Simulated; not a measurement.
# CdGa3N, B3LYP: a self-consistent calculation at fixed positions

Program: an electronic-structure code (development build), plane waves with its own PAW datasets. The cell is a known structure type with other elements put in, at an estimated volume. It was generated, and needn't be a real material.

## Input

Lengths are in Å, energies in eV and positions fractional. Keys for the starting density, mixing and convergence are left out.

```yaml
crystal:
  lattice:
    - [4.214879, 0.0, 0.0]
    - [0.0, 4.214879, 0.0]
    - [0.0, 0.0, 4.214879]
  atoms:
    - { symbol: Cd, position: [0.0, 0.0, 0.0] }
    - { symbol: Ga, position: [0.0, 0.5, 0.5] }
    - { symbol: Ga, position: [0.5, 0.0, 0.5] }
    - { symbol: Ga, position: [0.5, 0.5, 0.0] }
    - { symbol: "N", position: [0.5, 0.5, 0.5] }
kpoints:
  mp_grid: { grid: [3, 3, 3], shift: [0, 0, 0] }
magnetization:
  spin_polarized: false
scf:
  occupations: { method: fermi_dirac }
hamiltonian:
  pseudopotentials: { kind: paw }
  xc: b3lyp
basis:
  ecutwfc: 420
```

## Result

The hybrid ran on the mesh above. Its free energy and density were then corrected to a 4×4×4 mesh, by adding the change that a BLYP run showed between the two meshes.

- Free energy: -20024.8770 eV per cell, -4004.9754 eV per atom (its zero depends on the PAW datasets)
- Valence electrons: 64
- k-points at the start of the run: 4
- Spin: not polarised

Electrons near each atom are the smooth valence density's integral over a sphere (radii in Å: Cd 1.40, Ga 1.40, N 1.02). The spheres may overlap, only waves up to 11 Å⁻¹ are summed, and the values aren't ionic charges.

| Atom | Electrons |
|---|---|
| Cd 1 | 18.77 |
| Ga 2 | 12.13 |
| Ga 3 | 12.13 |
| Ga 4 | 12.13 |
| N 5 | 4.98 |

Long-wave Fourier components of the smooth valence density, as its integral over the cell times exp(-iG·r), in electrons:

| h k l | d, Å | Re | Im |
|---|---|---|---|
| 0 0 1 | 4.215 | 1.41 | 0.00 |
| 0 1 0 | 4.215 | 1.41 | 0.00 |
| 1 0 0 | 4.215 | 1.41 | 0.00 |
| 0 1 1 | 2.980 | 7.79 | 0.00 |
| 0 1 -1 | 2.980 | 7.79 | 0.00 |
| 1 0 1 | 2.980 | 7.79 | 0.00 |
| 1 0 -1 | 2.980 | 7.79 | 0.00 |
| 1 1 0 | 2.980 | 7.79 | 0.00 |
| 1 -1 0 | 2.980 | 7.79 | 0.00 |
| 1 1 1 | 2.433 | 32.5 | 0.00 |
| 1 1 -1 | 2.433 | 32.5 | 0.00 |
| 1 -1 1 | 2.433 | 32.5 | 0.00 |
| 1 -1 -1 | 2.433 | 32.5 | 0.00 |
| 0 0 2 | 2.107 | 33.9 | 0.00 |

This state isn't known to be the ground state.
